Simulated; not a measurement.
# VCl2, a composed functional: a self-consistent calculation at fixed positions

Program: an electronic-structure code (development build), plane waves with its own PAW datasets. The cell is strained, with displaced atoms. It was generated, and needn't be a real material.

## Input

Lengths are in Å, energies in eV and positions fractional. Keys for the starting density, mixing and convergence are left out.

```yaml
crystal:
  lattice:
    - [1.786958, 3.121944, -0.072133]
    - [-1.857647, 3.162756, 0.005012]
    - [-0.124932, -0.062757, 5.862894]
  atoms:
    - { symbol: V, position: [0.058325, 0.995336, 0.019109], spin: 2.0 }
    - { symbol: Cl, position: [0.289572, 0.329152, 0.253161], spin: 0.0 }
    - { symbol: Cl, position: [0.635631, 0.757191, 0.715295], spin: 0.0 }
kpoints:
  mp_grid: { grid: [6, 6, 3], shift: [0, 0, 0] }
magnetization:
  spin_polarized: true
scf:
  occupations: { method: fermi_dirac }
hamiltonian:
  pseudopotentials: { kind: paw }
  xc: { exchange: pbesol, correlation: pbesol, exx: { coeff: 0.225 } }
basis:
  ecutwfc: 420
```

## Result

- Free energy: -5028.1201 eV per cell, -1676.0400 eV per atom (its zero depends on the PAW datasets)
- Energy extrapolated to zero smearing: -5028.1201 eV per cell
- Valence electrons: 27
- k-points at the start of the run: 56
- Spin: collinear
- Total spin moment of the cell: about 3.0 μB

Electrons near each atom are the smooth valence density's integral over a sphere (radii in Å: V 1.40, Cl 1.28). The spheres may overlap, only waves up to 11 Å⁻¹ are summed, and the values aren't ionic charges. The spin moments are the program's own, from other spheres that don't overlap.

| Atom | Electrons | Spin moment, μB |
|---|---|---|
| V 1 | 11.84 | 2.35 |
| Cl 2 | 6.31 | 0.00 |
| Cl 3 | 6.19 | -0.01 |

Long-wave Fourier components of the smooth valence density, as the integral over the cell of the density times exp(-iG·r), in electrons:

| h k l | d, Å | Re | Im |
|---|---|---|---|
| 0 0 1 | 5.858 | 9.70 | -1.40 |
| 0 1 0 | 3.183 | 7.02 | 0.71 |
| 1 1 0 | 3.141 | 2.40 | -2.65 |
| 1 0 0 | 3.119 | 4.62 | -3.90 |
| 0 0 2 | 2.929 | 1.50 | -3.32 |
| 0 1 1 | 2.828 | 2.02 | 0.33 |
| 1 0 -1 | 2.809 | 13.6 | -1.16 |
| 1 1 -1 | 2.794 | 4.23 | -1.26 |
| 0 1 -1 | 2.766 | 13.5 | -1.02 |
| 1 1 1 | 2.743 | 11.4 | -3.15 |
| 1 0 1 | 2.700 | 2.15 | -5.30 |
| 1 0 -2 | 2.188 | 7.41 | -0.71 |
| 0 1 2 | 2.184 | 7.79 | -1.43 |
| 1 1 -2 | 2.166 | 9.45 | -1.36 |

This state isn't known to be the ground state.
